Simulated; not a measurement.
# ThBi2, PBE: a self-consistent calculation at fixed positions

Program: an electronic-structure code (development build), plane waves with its own PAW datasets. The cell is a known structure type with other elements put in, at an estimated volume. It was generated, and needn't be a real material.

## Input

Lengths are in Å, energies in eV and positions fractional. Keys for the starting density, mixing and convergence are left out.

```yaml
crystal:
  lattice:
    - [2.634454, 4.563008, 0.0]
    - [-2.634454, 4.563008, 0.0]
    - [0.0, 0.0, 4.159665]
  atoms:
    - { symbol: Th, position: [0.0, 0.0, 0.0] }
    - { symbol: Bi, position: [0.3333, 0.3334, 0.5] }
    - { symbol: Bi, position: [0.6666, 0.6667, 0.5] }
kpoints:
  mp_grid: { grid: [4, 4, 4], shift: [0.0, 0.0, 0.5] }
magnetization:
  spin_polarized: false
scf:
  occupations: { method: fermi_dirac }
  lower_state_search: "off"
hamiltonian:
  pseudopotentials: { kind: paw }
  xc: pbe
basis:
  ecutwfc: 420
```

## Result

- Free energy: -38027.0392 eV per cell, -12675.6797 eV per atom (its zero depends on the PAW datasets)
- Energy extrapolated to zero smearing: -38026.9955 eV per cell
- Valence electrons: 42
- k-points at the start of the run: 14
- Spin: not polarised

Electrons near each atom are the smooth valence density's integral over a sphere (radii in Å: Th 1.40, Bi 1.40). The spheres may overlap, only waves up to 11 Å⁻¹ are summed, and the values aren't ionic charges.

| Atom | Electrons |
|---|---|
| Th 1 | 8.42 |
| Bi 2 | 12.91 |
| Bi 3 | 12.91 |

Long-wave Fourier components of the smooth valence density, as the integral over the cell of the density times exp(-iG·r), in electrons:

| h k l | d, Å | Re | Im |
|---|---|---|---|
| 1 0 0 | 4.563 | -4.13 | 0.00 |
| 0 1 0 | 4.563 | -4.13 | 0.00 |
| 1 1 0 | 4.563 | -4.12 | 0.00 |
| 0 0 1 | 4.160 | -14.7 | 0.00 |
| 0 1 1 | 3.074 | 12.0 | 0.00 |
| 0 1 -1 | 3.074 | 12.0 | 0.00 |
| 1 0 1 | 3.074 | 12.0 | 0.00 |
| 1 0 -1 | 3.074 | 12.0 | 0.00 |
| 1 1 1 | 3.074 | 12.0 | 0.00 |
| 1 1 -1 | 3.074 | 12.0 | 0.00 |
| 1 -1 0 | 2.635 | 16.3 | 0.01 |
| 1 2 0 | 2.635 | 16.3 | 0.00 |
| 2 1 0 | 2.635 | 16.3 | 0.00 |
| 2 0 0 | 2.281 | -3.64 | 0.00 |

This state isn't known to be the ground state.
